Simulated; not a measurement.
# LaTe, PBE: a self-consistent calculation at fixed positions

Program: an electronic-structure code (development build), plane waves with its own PAW datasets. The cell matches entry 1538161 of the Crystallography Open Database, at 1.021 times its volume per atom.

## Input

Lengths are in Å, energies in eV and positions fractional. Keys for the starting density, mixing and convergence are left out.

```yaml
crystal:
  lattice:
    - [0.0, 3.23685767, 3.23685767]
    - [3.23685767, 0.0, 3.23685767]
    - [3.23685767, 3.23685767, 0.0]
  atoms:
    - { symbol: La, position: [0.0, 0.0, 0.0] }
    - { symbol: Te, position: [0.5, 0.5, 0.5] }
kpoints:
  mp_grid: { grid: [5, 5, 5], shift: [0.0, 0.0, 0.0] }
magnetization:
  spin_polarized: false
scf:
  occupations: { method: cold, width: 0.0237 }
  lower_state_search: "off"
hamiltonian:
  pseudopotentials: { kind: paw }
  xc: pbe
basis:
  ecutwfc: 420
```

## Result

- Free energy: -13233.2346 eV per cell, -6616.6173 eV per atom (its zero depends on the PAW datasets)
- Energy extrapolated to zero smearing: -13233.2341 eV per cell
- Valence electrons: 27
- k-points at the start of the run: 10
- Spin: not polarised

Electrons near each atom are the smooth valence density's integral over a sphere (radii in Å: La 1.40, Te 1.40). The spheres may overlap, only waves up to 11 Å⁻¹ are summed, and the values aren't ionic charges.

| Atom | Electrons |
|---|---|
| La 1 | 8.20 |
| Te 2 | 14.26 |

Long-wave Fourier components of the smooth valence density, as its integral over the cell times exp(-iG·r), in electrons:

| h k l | d, Å | Re | Im |
|---|---|---|---|
| 0 1 0 | 3.738 | -5.68 | 0.00 |
| 1 0 0 | 3.738 | -5.68 | 0.00 |
| 1 1 1 | 3.738 | -5.68 | 0.00 |
| 0 0 1 | 3.738 | -5.68 | 0.00 |
| 0 1 1 | 3.237 | 14.5 | 0.00 |
| 1 0 1 | 3.237 | 14.5 | 0.00 |
| 1 1 0 | 3.237 | 14.5 | 0.00 |
| 1 -1 0 | 2.289 | 9.32 | 0.00 |
| 0 1 -1 | 2.289 | 9.32 | 0.00 |
| 1 0 -1 | 2.289 | 9.32 | 0.00 |
| 1 2 1 | 2.289 | 9.32 | 0.00 |
| 2 1 1 | 2.289 | 9.32 | 0.00 |
| 1 1 2 | 2.289 | 9.32 | 0.00 |
| 1 -1 1 | 1.952 | -4.41 | 0.00 |

This state isn't known to be the ground state.
